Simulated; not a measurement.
# PtCdN6C6, r2SCAN: a self-consistent calculation at fixed positions

Program: an electronic-structure code (development build), plane waves with its own PAW datasets. The cell is strained, with displaced atoms. It was generated, and needn't be a real material.

## Input

Lengths are in Å, energies in eV and positions fractional. Keys for the starting density, mixing and convergence are left out.

```yaml
crystal:
  lattice:
    - [-0.04903645, 5.38735739, 5.28010367]
    - [5.42827989, -0.12533226, 5.35639948]
    - [5.29249572, 5.32786902, 0.01045192]
  atoms:
    - { symbol: Pt, position: [0.99967456, 0.99939916, 0.00037138] }
    - { symbol: Cd, position: [0.50279282, 0.49504126, 0.50440028] }
    - { symbol: "N", position: [0.71841487, 0.71206804, 0.28511796] }
    - { symbol: "N", position: [0.28564459, 0.28620798, 0.71255052] }
    - { symbol: "N", position: [0.29072979, 0.70843469, 0.70865491] }
    - { symbol: "N", position: [0.71296195, 0.29122959, 0.28191317] }
    - { symbol: "N", position: [0.71112374, 0.28512121, 0.71619426] }
    - { symbol: "N", position: [0.28927811, 0.71060238, 0.28211133] }
    - { symbol: C, position: [0.81510107, 0.81177906, 0.18624153] }
    - { symbol: C, position: [0.18454054, 0.18156805, 0.81417404] }
    - { symbol: C, position: [0.18844735, 0.81135224, 0.81590221] }
    - { symbol: C, position: [0.81530877, 0.18419517, 0.18819893] }
    - { symbol: C, position: [0.81573994, 0.18877643, 0.81201425] }
    - { symbol: C, position: [0.18463819, 0.81456885, 0.1840527] }
kpoints:
  mp_grid: { grid: [3, 3, 3], shift: [0.0, 0.5, 0.0] }
magnetization:
  spin_polarized: false
scf:
  occupations: { method: fermi_dirac }
  lower_state_search: "off"
hamiltonian:
  pseudopotentials: { kind: paw }
  xc: r2scan
basis:
  ecutwfc: 500
```

## Result

- Free energy: -24617.3449 eV per cell, -1758.3818 eV per atom (its zero depends on the PAW datasets)
- Energy extrapolated to zero smearing: -24617.3449 eV per cell
- Valence electrons: 92
- k-points at the start of the run: 14
- Spin: not polarised

Electrons near each atom are the smooth valence density's integral over a sphere (radii in Å: Pt 1.40, Cd 1.40, N 1.02, C 1.06). The spheres may overlap, only waves up to 11 Å⁻¹ are summed, and the values aren't ionic charges.

| Atom | Electrons |
|---|---|
| Pt 1 | 17.96 |
| Cd 2 | 18.71 |
| N 3 | 5.65 |
| N 4 | 5.51 |
| N 5 | 5.41 |
| N 6 | 5.53 |
| N 7 | 5.53 |
| N 8 | 5.48 |
| C 9 | 5.21 |
| C 10 | 5.01 |
| C 11 | 4.79 |
| C 12 | 5.00 |
| C 13 | 4.98 |
| C 14 | 4.94 |

Long-wave Fourier components of the smooth valence density, as its integral over the cell times exp(-iG·r), in electrons:

| h k l | d, Å | Re | Im |
|---|---|---|---|
| 0 1 0 | 6.332 | -0.76 | -0.46 |
| 1 0 0 | 6.213 | -0.45 | 0.38 |
| 1 1 1 | 6.141 | -0.18 | 0.25 |
| 0 0 1 | 6.124 | -0.24 | 0.33 |
| 1 0 1 | 5.418 | 50.8 | -0.90 |
| 0 1 1 | 5.382 | 50.8 | 0.26 |
| 1 1 0 | 5.312 | 50.5 | 0.24 |
| 1 -1 0 | 3.885 | 20.2 | -0.77 |
| 0 1 -1 | 3.816 | 19.6 | 0.85 |
| 1 2 1 | 3.811 | 19.9 | 0.20 |
| 2 1 1 | 3.771 | 19.7 | -0.57 |
| 1 1 2 | 3.755 | 19.6 | -0.93 |
| 1 0 -1 | 3.751 | 19.6 | 0.51 |
| 1 -1 1 | 3.306 | -2.48 | 0.77 |

This state isn't known to be the ground state.
